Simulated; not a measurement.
# Ti7Re7, a composed functional: a self-consistent calculation at fixed positions

Program: an electronic-structure code (development build), plane waves with its own PAW datasets. The system is an isolated atom, molecule or cluster in a periodic box.

## Input

Lengths are in Å, energies in eV and positions fractional. Keys for the starting density, mixing and convergence are left out.

```yaml
crystal:
  lattice:
    - [16.078918, 0.0, 0.0]
    - [0.0, 15.560445, 0.0]
    - [0.0, 0.0, 14.856907]
  atoms:
    - { symbol: Ti, position: [0.454957701, 0.542252826, 0.499101296] }
    - { symbol: Re, position: [0.411596745, 0.458695036, 0.347204002] }
    - { symbol: Re, position: [0.504503638, 0.708200544, 0.458358419] }
    - { symbol: Re, position: [0.498794841, 0.627292234, 0.652720818] }
    - { symbol: Ti, position: [0.373012774, 0.708493571, 0.572417949] }
    - { symbol: Re, position: [0.326779965, 0.547265239, 0.614752726] }
    - { symbol: Re, position: [0.582674586, 0.460490813, 0.579278558] }
    - { symbol: Re, position: [0.326294686, 0.623576554, 0.419323291] }
    - { symbol: Ti, position: [0.460682071, 0.623470219, 0.305310507] }
    - { symbol: Re, position: [0.412005284, 0.379801548, 0.542277953] }
    - { symbol: Ti, position: [0.453862005, 0.461376793, 0.694689493] }
    - { symbol: Ti, position: [0.282106648, 0.464467863, 0.459223216] }
    - { symbol: Ti, position: [0.717893352, 0.449291404, 0.465847235] }
    - { symbol: Ti, position: [0.540114138, 0.291506429, 0.615801626] }
kpoints:
  mp_grid: { grid: [1, 1, 1], shift: [0.0, 0.0, 0.0] }
magnetization:
  spin_polarized: false
scf:
  occupations: { method: fermi_dirac }
  lower_state_search: "off"
hamiltonian:
  pseudopotentials: { kind: paw }
  xc: { exchange: { rpw86: 0.46, pbe: 0.54 }, correlation: pbe }
basis:
  ecutwfc: 420
```

## Result

- Free energy: -93844.6468 eV per cell, -6703.1891 eV per atom (its zero depends on the PAW datasets)
- Energy extrapolated to zero smearing: -93844.0013 eV per cell
- Valence electrons: 189
- k-points at the start of the run: 1
- Spin: not polarised

Electrons near each atom are the smooth valence density's integral over a sphere (radii in Å: Ti 1.40, Re 1.40). The spheres may overlap, only waves up to 11 Å⁻¹ are summed, and the values aren't ionic charges.

| Atom | Electrons |
|---|---|
| Ti 1 | 11.13 |
| Re 2 | 13.30 |
| Re 3 | 13.26 |
| Re 4 | 13.28 |
| Ti 5 | 10.84 |
| Re 6 | 13.36 |
| Re 7 | 13.30 |
| Re 8 | 13.33 |
| Ti 9 | 10.68 |
| Re 10 | 13.33 |
| Ti 11 | 10.81 |
| Ti 12 | 10.85 |
| Ti 13 | 10.44 |
| Ti 14 | 10.58 |

Long-wave Fourier components of the smooth valence density, as its integral over the cell times exp(-iG·r), in electrons:

| h k l | d, Å | Re | Im |
|---|---|---|---|
| 1 0 0 | 16.079 | -139 | -48.9 |
| 0 1 0 | 15.560 | -137 | 24.1 |
| 0 0 1 | 14.857 | -143 | 17.0 |
| 1 1 0 | 11.182 | 117 | 17.1 |
| 1 -1 0 | 11.182 | 75.5 | 56.9 |
| 1 0 1 | 10.912 | 97.3 | 18.1 |
| 1 0 -1 | 10.912 | 105 | 53.9 |
| 0 1 1 | 10.745 | 112 | -27.4 |
| 0 1 -1 | 10.745 | 92.6 | -6.68 |
| 1 1 1 | 8.934 | -91.5 | 1.45 |
| 1 1 -1 | 8.934 | -77.5 | -25.3 |
| 1 -1 1 | 8.934 | -38.1 | -30.5 |
| 1 -1 -1 | 8.934 | -64.4 | -50.2 |
| 2 0 0 | 8.040 | 48.1 | 57.6 |

This state isn't known to be the ground state.
